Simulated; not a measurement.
# MoHSiAs, PBE: a self-consistent calculation at fixed positions

Program: an electronic-structure code (development build), plane waves with its own PAW datasets. The cell is a known structure type with other elements put in, at an estimated volume. It was generated, and needn't be a real material.

## Input

Lengths are in Å, energies in eV and positions fractional. Keys for the starting density, mixing and convergence are left out.

```yaml
crystal:
  lattice:
    - [3.94556992, 0.0, 0.0]
    - [-1.97278546, 3.41696512, 0.0]
    - [0.0, 0.0, 4.83420584]
  atoms:
    - { symbol: Mo, position: [0.0, 0.0, 0.0] }
    - { symbol: H, position: [0.6667, 0.3333, 0.8759] }
    - { symbol: Si, position: [0.3333, 0.6667, 0.4555] }
    - { symbol: As, position: [0.6667, 0.3333, 0.5423] }
kpoints:
  mp_grid: { grid: [5, 5, 4], shift: [0.0, 0.0, 0.0] }
magnetization:
  spin_polarized: false
scf:
  occupations: { method: fermi_dirac, width: 0.0623 }
  lower_state_search: "off"
hamiltonian:
  pseudopotentials: { kind: paw }
  xc: pbe
basis:
  ecutwfc: 420
```

## Result

- Free energy: -10458.4307 eV per cell, -2614.6077 eV per atom (its zero depends on the PAW datasets)
- Energy extrapolated to zero smearing: -10458.3976 eV per cell
- Valence electrons: 34
- k-points at the start of the run: 33
- Spin: not polarised

Electrons near each atom are the smooth valence density's integral over a sphere (radii in Å: Mo 1.40, H 0.66, Si 1.40, As 1.40). The spheres may overlap, only waves up to 11 Å⁻¹ are summed, and the values aren't ionic charges.

| Atom | Electrons |
|---|---|
| Mo 1 | 12.16 |
| H 2 | 0.66 |
| Si 3 | 3.47 |
| As 4 | 14.44 |

Long-wave Fourier components of the smooth valence density, as its integral over the cell times exp(-iG·r), in electrons:

| h k l | d, Å | Re | Im |
|---|---|---|---|
| 0 0 1 | 4.834 | -2.99 | 3.17 |
| 0 1 0 | 3.417 | 2.21 | -8.70 |
| 1 0 0 | 3.417 | 2.21 | 8.70 |
| 1 -1 0 | 3.417 | 2.20 | -8.70 |
| 0 1 1 | 2.790 | 14.6 | 5.59 |
| 0 1 -1 | 2.790 | 9.11 | 8.28 |
| 1 0 1 | 2.790 | 9.11 | -8.28 |
| 1 0 -1 | 2.790 | 14.6 | -5.59 |
| 1 -1 1 | 2.790 | 14.6 | 5.59 |
| 1 -1 -1 | 2.790 | 9.12 | 8.28 |
| 0 0 2 | 2.417 | 13.6 | -3.62 |
| 0 1 2 | 1.973 | -1.58 | -3.67 |
| 0 1 -2 | 1.973 | 3.92 | -6.87 |
| 1 0 2 | 1.973 | 3.92 | 6.87 |

This state isn't known to be the ground state.
